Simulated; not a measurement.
# Co2IrP2, r2SCAN: a self-consistent calculation at fixed positions

Program: an electronic-structure code (development build), plane waves with its own PAW datasets. The cell is a known structure type with other elements put in, then strained and with its atoms displaced. It was generated, and needn't be a real material.

## Input

Lengths are in Å, energies in eV and positions fractional. Keys for the starting density, mixing and convergence are left out.

```yaml
crystal:
  lattice:
    - [0.013405, 3.703231, 0.044975]
    - [3.732354, 0.013405, -0.095635]
    - [1.98761, 1.804363, -4.346907]
  atoms:
    - { symbol: Co, position: [0.768359, 0.279149, 0.496227] }
    - { symbol: Co, position: [0.237173, 0.748133, 0.495242] }
    - { symbol: Ir, position: [0.977645, 0.011171, 0.98687] }
    - { symbol: P, position: [0.355686, 0.355752, 0.258915] }
    - { symbol: P, position: [0.627323, 0.625409, 0.771448] }
kpoints:
  mp_grid: { grid: [5, 5, 4], shift: [0.0, 0.0, 0.5] }
magnetization:
  spin_polarized: false
scf:
  occupations: { method: fermi_dirac }
  lower_state_search: "off"
hamiltonian:
  pseudopotentials: { kind: paw }
  xc: r2scan
basis:
  ecutwfc: 500
```

## Result

- Free energy: -23730.1170 eV per cell, -4746.0234 eV per atom (its zero depends on the PAW datasets)
- Energy extrapolated to zero smearing: -23730.0622 eV per cell
- Valence electrons: 61
- k-points at the start of the run: 50
- Spin: not polarised

Electrons near each atom are the smooth valence density's integral over a sphere (radii in Å: Co 1.39, Ir 1.40, P 1.39). The spheres may overlap, only waves up to 11 Å⁻¹ are summed, and the values aren't ionic charges.

| Atom | Electrons |
|---|---|
| Co 1 | 17.72 |
| Co 2 | 17.72 |
| Ir 3 | 15.86 |
| P 4 | 5.82 |
| P 5 | 5.48 |

Long-wave Fourier components of the smooth valence density, as its integral over the cell times exp(-iG·r), in electrons:

| h k l | d, Å | Re | Im |
|---|---|---|---|
| 0 0 1 | 4.316 | -15.9 | 0.25 |
| 0 1 1 | 3.490 | 10.5 | 0.12 |
| 1 0 0 | 3.434 | 10.8 | 1.37 |
| 1 0 1 | 3.372 | 4.67 | 2.60 |
| 0 1 0 | 3.360 | 5.56 | -0.74 |
| 1 1 1 | 2.638 | -12.0 | 3.18 |
| 1 -1 0 | 2.616 | -12.6 | 0.19 |
| 0 1 2 | 2.338 | 6.16 | 0.68 |
| 1 0 -1 | 2.300 | 6.29 | 0.67 |
| 1 -1 -1 | 2.293 | 28.6 | 1.83 |
| 1 1 2 | 2.270 | 28.0 | 0.58 |
| 1 0 2 | 2.245 | 9.69 | 2.11 |
| 1 1 0 | 2.232 | 27.2 | -1.67 |
| 0 1 -1 | 2.223 | 9.68 | -1.13 |

This state isn't known to be the ground state.
